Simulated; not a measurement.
# Bi2O4ILa, PBEsol: a self-consistent calculation at fixed positions

Program: an electronic-structure code (development build), plane waves with its own PAW datasets. The cell is a known structure type with other elements put in, at an estimated volume, with no exact symmetry. It was generated, and needn't be a real material.

## Input

Lengths are in Å, energies in eV and positions fractional. Keys for the starting density, mixing and convergence are left out.

```yaml
crystal:
  lattice:
    - [3.85728492, 0.03701654, 0.00058379]
    - [0.03701654, 3.81223081, -0.02267399]
    - [0.0014209, -0.05524578, 9.40826115]
  atoms:
    - { symbol: Bi, position: [0.500474, 0.516797, 0.73889] }
    - { symbol: Bi, position: [0.505695, 0.501003, 0.27244] }
    - { symbol: O, position: [0.506455, 0.997892, 0.85213] }
    - { symbol: O, position: [9.9e-05, 0.49663, 0.852234] }
    - { symbol: O, position: [0.483158, 0.003426, 0.133114] }
    - { symbol: O, position: [0.988192, 0.500145, 0.143129] }
    - { symbol: I, position: [0.003314, 0.999714, 0.503363] }
    - { symbol: La, position: [0.994853, 0.004708, 0.005397] }
kpoints:
  mp_grid: { grid: [5, 5, 2], shift: [0.5, 0.0, 0.5] }
magnetization:
  spin_polarized: false
scf:
  occupations: { method: fermi_dirac }
  lower_state_search: "off"
hamiltonian:
  pseudopotentials: { kind: paw }
  xc: pbesol
basis:
  ecutwfc: 420
```

## Result

- Free energy: -40325.0525 eV per cell, -5040.6316 eV per atom (its zero depends on the PAW datasets)
- Energy extrapolated to zero smearing: -40325.0525 eV per cell
- Valence electrons: 82
- k-points at the start of the run: 25
- Spin: not polarised

Electrons near each atom are the smooth valence density's integral over a sphere (radii in Å: Bi 1.40, O 0.95, I 1.40, La 1.40). The spheres may overlap, only waves up to 11 Å⁻¹ are summed, and the values aren't ionic charges.

| Atom | Electrons |
|---|---|
| Bi 1 | 12.87 |
| Bi 2 | 12.69 |
| O 3 | 5.73 |
| O 4 | 5.72 |
| O 5 | 5.71 |
| O 6 | 5.71 |
| I 7 | 15.13 |
| La 8 | 8.60 |

Long-wave Fourier components of the smooth valence density, as the integral over the cell of the density times exp(-iG·r), in electrons:

| h k l | d, Å | Re | Im |
|---|---|---|---|
| 0 0 1 | 9.408 | 5.50 | 0.59 |
| 0 0 2 | 4.704 | -5.87 | 0.20 |
| 1 0 0 | 3.857 | -1.35 | 0.35 |
| 0 1 0 | 3.812 | -1.32 | 0.78 |
| 1 0 1 | 3.569 | -4.33 | 0.12 |
| 1 0 -1 | 3.568 | -4.41 | 0.62 |
| 0 1 -1 | 3.547 | -2.98 | -0.57 |
| 0 1 1 | 3.518 | -4.84 | -0.11 |
| 0 0 3 | 3.136 | -17.6 | -1.87 |
| 1 0 2 | 2.983 | 28.4 | -2.08 |
| 1 0 -2 | 2.982 | 29.2 | 1.22 |
| 0 1 -2 | 2.979 | 29.8 | 0.91 |
| 0 1 2 | 2.944 | 29.5 | -2.72 |
| 1 1 0 | 2.737 | 9.95 | -1.86 |

This state isn't known to be the ground state.
